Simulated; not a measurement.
# SmO6MoBa2, PBE: a self-consistent calculation at fixed positions

Program: an electronic-structure code (development build), plane waves with its own PAW datasets. The cell is strained, with displaced atoms. It was generated, and needn't be a real material.

## Input

Lengths are in Å, energies in eV and positions fractional. Keys for the starting density, mixing and convergence are left out.

```yaml
crystal:
  lattice:
    - [0.043538, 5.929761, 0.117492]
    - [5.923305, 0.043538, -0.041521]
    - [3.012885, 2.903278, -4.112295]
  atoms:
    - { symbol: Sm, position: [0.500158, 0.500052, 0.005192] }
    - { symbol: O, position: [0.225435, 0.221241, 0.543039] }
    - { symbol: O, position: [0.767417, 0.770811, 0.464982] }
    - { symbol: Mo, position: [0.008624, 0.002167, 0.989995] }
    - { symbol: Ba, position: [0.748587, 0.261287, 0.499233] }
    - { symbol: Ba, position: [0.242969, 0.74629, 0.508473] }
    - { symbol: O, position: [0.241991, 0.231773, 0.00122] }
    - { symbol: O, position: [0.229232, 0.769797, 0.00613] }
    - { symbol: O, position: [0.765498, 0.767823, 0.00032] }
    - { symbol: O, position: [0.765632, 0.236558, 0.001056] }
kpoints:
  mp_grid: { grid: [4, 4, 4], shift: [0.5, 0.0, 0.5] }
magnetization:
  spin_polarized: false
scf:
  occupations: { method: fermi_dirac }
  lower_state_search: "off"
hamiltonian:
  pseudopotentials: { kind: paw }
  xc: pbe
basis:
  ecutwfc: 420
```

## Result

- Free energy: -28511.9779 eV per cell, -2851.1978 eV per atom (its zero depends on the PAW datasets)
- Energy extrapolated to zero smearing: -28511.6037 eV per cell
- Valence electrons: 86
- k-points at the start of the run: 32
- Spin: not polarised

Electrons near each atom are the smooth valence density's integral over a sphere (radii in Å: Sm 1.40, O 0.95, Mo 1.40, Ba 1.40). The spheres may overlap, only waves up to 11 Å⁻¹ are summed, and the values aren't ionic charges.

| Atom | Electrons |
|---|---|
| Sm 1 | 14.09 |
| O 2 | 5.77 |
| O 3 | 5.71 |
| Mo 4 | 13.71 |
| Ba 5 | 7.38 |
| Ba 6 | 7.38 |
| O 7 | 5.70 |
| O 8 | 5.75 |
| O 9 | 5.71 |
| O 10 | 5.71 |

Long-wave Fourier components of the smooth valence density, as its integral over the cell times exp(-iG·r), in electrons:

| h k l | d, Å | Re | Im |
|---|---|---|---|
| 1 0 0 | 4.916 | 2.17 | -0.47 |
| 0 1 1 | 4.854 | 2.18 | 0.78 |
| 0 1 0 | 4.787 | 1.94 | -0.10 |
| 1 0 1 | 4.733 | 1.68 | 0.44 |
| 1 1 1 | 4.221 | 20.8 | 0.04 |
| 1 -1 0 | 4.158 | 20.9 | -1.62 |
| 0 0 1 | 4.147 | 20.9 | 0.48 |
| 1 -1 -1 | 2.994 | 14.4 | -0.89 |
| 1 1 0 | 2.986 | 14.4 | -0.75 |
| 2 0 1 | 2.963 | 14.0 | 0.11 |
| 0 2 1 | 2.961 | 14.1 | 0.29 |
| 1 1 2 | 2.932 | 13.8 | -0.58 |
| 1 -1 1 | 2.882 | 13.6 | -0.10 |
| 2 1 1 | 2.560 | -1.04 | 0.02 |

This state isn't known to be the ground state.
